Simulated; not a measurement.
# Ir4Gd2, r2SCAN: a self-consistent calculation at fixed positions

Program: an electronic-structure code (development build), plane waves with its own PAW datasets. The cell is a known structure type with other elements put in, then strained and with its atoms displaced. It was generated, and needn't be a real material.

## Input

Lengths are in Å, energies in eV and positions fractional. Keys for the starting density, mixing and convergence are left out.

```yaml
crystal:
  lattice:
    - [-0.073071, 3.47959, 3.699447]
    - [3.61066, -0.126487, 3.752863]
    - [3.728835, 3.651181, -0.244662]
  atoms:
    - { symbol: Ir, position: [0.635834, 0.595511, 0.664634] }
    - { symbol: Ir, position: [0.13997, 0.625017, 0.617114] }
    - { symbol: Ir, position: [0.646151, 0.616521, 0.131522] }
    - { symbol: Ir, position: [0.632856, 0.136632, 0.618995] }
    - { symbol: Gd, position: [0.00119, 0.97298, 0.009694] }
    - { symbol: Gd, position: [0.256233, 0.274716, 0.252266] }
kpoints:
  mp_grid: { grid: [4, 4, 4], shift: [0.5, 0.0, 0.0] }
magnetization:
  spin_polarized: false
scf:
  occupations: { method: fermi_dirac, width: 0.0729 }
  lower_state_search: standard
hamiltonian:
  pseudopotentials: { kind: paw }
  xc: r2scan
basis:
  ecutwfc: 500
```

## Result

- Free energy: -66475.1095 eV per cell, -11079.1849 eV per atom (its zero depends on the PAW datasets)
- Energy extrapolated to zero smearing: -66474.9968 eV per cell
- Valence electrons: 104
- k-points at the start of the run: 32
- Spin: not polarised

Electrons near each atom are the smooth valence density's integral over a sphere (radii in Å: Ir 1.40, Gd 1.40). The spheres may overlap, only waves up to 11 Å⁻¹ are summed, and the values aren't ionic charges.

| Atom | Electrons |
|---|---|
| Ir 1 | 16.38 |
| Ir 2 | 16.34 |
| Ir 3 | 16.26 |
| Ir 4 | 16.30 |
| Gd 5 | 16.04 |
| Gd 6 | 16.05 |

Long-wave Fourier components of the smooth valence density, as its integral over the cell times exp(-iG·r), in electrons:

| h k l | d, Å | Re | Im |
|---|---|---|---|
| 0 0 1 | 4.502 | -3.83 | 4.98 |
| 0 1 0 | 4.321 | -9.92 | 4.36 |
| 1 0 0 | 4.235 | -3.88 | 6.13 |
| 1 1 1 | 4.132 | -3.17 | -2.65 |
| 1 1 0 | 3.836 | 3.16 | 4.46 |
| 0 1 1 | 3.703 | 0.21 | 3.50 |
| 1 0 1 | 3.620 | -1.25 | 0.24 |
| 0 1 -1 | 2.743 | 18.1 | 4.38 |
| 1 0 -1 | 2.733 | 19.1 | 3.28 |
| 1 1 2 | 2.601 | 18.7 | 2.57 |
| 1 2 1 | 2.600 | 17.3 | -0.86 |
| 1 -1 0 | 2.576 | 17.4 | -3.62 |
| 2 1 1 | 2.534 | 17.3 | -1.72 |
| 1 1 -1 | 2.383 | 13.9 | -21.1 |

This state isn't known to be the ground state.
